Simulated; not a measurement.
# Zn6Nb2ReTl3, a composed functional: a self-consistent calculation at fixed positions

Program: an electronic-structure code (development build), plane waves with its own PAW datasets. The cell is a stack of two films. It was generated, and needn't be a real material.

## Input

Lengths are in Å, energies in eV and positions fractional. Keys for the starting density, mixing and convergence are left out.

```yaml
crystal:
  lattice:
    - [3.970424, 0.132354, 0.088563]
    - [-0.157903, -4.973495, 0.188505]
    - [0.223212, -0.398233, 10.786332]
  atoms:
    - { symbol: Zn, position: [0.577933, 0.805252, 0.202625] }
    - { symbol: Zn, position: [0.54822, 0.285675, 0.484963] }
    - { symbol: Zn, position: [0.622368, 0.363483, 0.194466] }
    - { symbol: Zn, position: [0.652852, 0.810142, 0.435868] }
    - { symbol: Zn, position: [0.195019, 0.553025, 0.0553] }
    - { symbol: Zn, position: [0.056469, 0.037985, 0.3327] }
    - { symbol: Nb, position: [0.134815, 0.071315, 0.07333] }
    - { symbol: Nb, position: [0.131887, 0.522987, 0.330028] }
    - { symbol: Re, position: [0.957676, 0.748946, 0.656898] }
    - { symbol: Tl, position: [0.547846, 0.285831, 0.694956] }
    - { symbol: Tl, position: [0.511764, 0.785581, 0.912968] }
    - { symbol: Tl, position: [0.003656, 0.298751, 0.878419] }
kpoints:
  mp_grid: { grid: [5, 4, 2], shift: [0.0, 0.0, 0.5] }
magnetization:
  spin_polarized: false
scf:
  occupations: { method: fermi_dirac }
  lower_state_search: "off"
hamiltonian:
  pseudopotentials: { kind: paw }
  xc:
    exchange: { pbe: { weight: 1.0, kappa: 1.171, mu: 0.1855 } }
    correlation: { pbe: { weight: 1.0, beta: 0.0381 } }
basis:
  ecutwfc: 420
```

## Result

- Free energy: -74062.4544 eV per cell, -6171.8712 eV per atom (its zero depends on the PAW datasets)
- Energy extrapolated to zero smearing: -74062.3311 eV per cell
- Valence electrons: 152
- k-points at the start of the run: 20
- Spin: not polarised

Electrons near each atom are the smooth valence density's integral over a sphere (radii in Å: Zn 1.40, Nb 1.40, Re 1.40, Tl 1.40). The spheres may overlap, only waves up to 11 Å⁻¹ are summed, and the values aren't ionic charges.

| Atom | Electrons |
|---|---|
| Zn 1 | 11.84 |
| Zn 2 | 11.54 |
| Zn 3 | 11.72 |
| Zn 4 | 11.68 |
| Zn 5 | 12.25 |
| Zn 6 | 11.80 |
| Nb 7 | 11.65 |
| Nb 8 | 11.55 |
| Re 9 | 13.18 |
| Tl 10 | 11.57 |
| Tl 11 | 11.61 |
| Tl 12 | 11.73 |

Long-wave Fourier components of the smooth valence density, as its integral over the cell times exp(-iG·r), in electrons:

| h k l | d, Å | Re | Im |
|---|---|---|---|
| 0 0 1 | 10.755 | 2.68 | -19.6 |
| 0 0 2 | 5.377 | -3.30 | 1.38 |
| 0 1 0 | 4.955 | -5.49 | 1.74 |
| 0 1 1 | 4.638 | 0.49 | -2.66 |
| 0 1 -1 | 4.374 | -7.30 | 1.65 |
| 1 0 0 | 3.961 | -4.31 | 2.28 |
| 0 1 2 | 3.792 | 2.74 | 6.83 |
| 1 0 1 | 3.775 | 1.02 | -14.8 |
| 1 0 -1 | 3.662 | 11.4 | -20.5 |
| 0 0 3 | 3.585 | 6.84 | -4.17 |
| 0 1 -2 | 3.512 | 1.52 | -3.90 |
| 1 0 2 | 3.263 | -1.62 | -1.96 |
| 1 -1 0 | 3.201 | 7.77 | 4.70 |
| 1 0 -2 | 3.120 | -4.19 | -14.2 |

This state isn't known to be the ground state.
